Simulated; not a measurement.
# Nb2Cd, PBE: a self-consistent calculation at fixed positions

Program: an electronic-structure code (development build), plane waves with its own PAW datasets. The cell is a known structure type with other elements put in, then strained and with its atoms displaced. It was generated, and needn't be a real material.

## Input

Lengths are in Å, energies in eV and positions fractional. Keys for the starting density, mixing and convergence are left out.

```yaml
crystal:
  lattice:
    - [0.008335, 2.872939, 0.00859]
    - [2.896724, 0.008335, 0.003153]
    - [1.445146, 1.420518, -6.812929]
  atoms:
    - { symbol: Nb, position: [0.382, 0.412458, 0.32301] }
    - { symbol: Nb, position: [0.628826, 0.725785, 0.63575] }
    - { symbol: Cd, position: [0.009086, 0.94681, 0.01586] }
kpoints:
  mp_grid: { grid: [6, 6, 3], shift: [0.0, 0.0, 0.0] }
magnetization:
  spin_polarized: false
scf:
  occupations: { method: fermi_dirac }
  lower_state_search: "off"
hamiltonian:
  pseudopotentials: { kind: paw }
  xc: pbe
basis:
  ecutwfc: 420
```

## Result

- Free energy: -17358.1045 eV per cell, -5786.0348 eV per atom (its zero depends on the PAW datasets)
- Energy extrapolated to zero smearing: -17358.0549 eV per cell
- Valence electrons: 46
- k-points at the start of the run: 56
- Spin: not polarised

Electrons near each atom are the smooth valence density's integral over a sphere (radii in Å: Nb 1.40, Cd 1.40). The spheres may overlap, only waves up to 11 Å⁻¹ are summed, and the values aren't ionic charges.

| Atom | Electrons |
|---|---|
| Nb 1 | 11.49 |
| Nb 2 | 11.36 |
| Cd 3 | 19.00 |

Long-wave Fourier components of the smooth valence density, as its integral over the cell times exp(-iG·r), in electrons:

| h k l | d, Å | Re | Im |
|---|---|---|---|
| 0 0 1 | 6.819 | 5.75 | -3.46 |
| 0 0 2 | 3.409 | 8.61 | -4.38 |
| 0 1 0 | 2.835 | 5.87 | 7.19 |
| 0 1 1 | 2.832 | 7.97 | 4.49 |
| 1 0 0 | 2.814 | 3.91 | -0.44 |
| 1 0 1 | 2.808 | 10.4 | -2.19 |
| 0 1 -1 | 2.445 | 19.1 | -0.76 |
| 0 1 2 | 2.441 | 21.3 | -0.23 |
| 1 0 -1 | 2.435 | 21.3 | -1.16 |
| 1 0 2 | 2.422 | 20.0 | -0.79 |
| 0 0 3 | 2.273 | 18.6 | 0.37 |
| 1 1 1 | 2.046 | 15.9 | -0.67 |
| 1 -1 0 | 2.034 | 15.5 | -0.69 |
| 0 1 -2 | 1.988 | 4.66 | 7.25 |

This state isn't known to be the ground state.
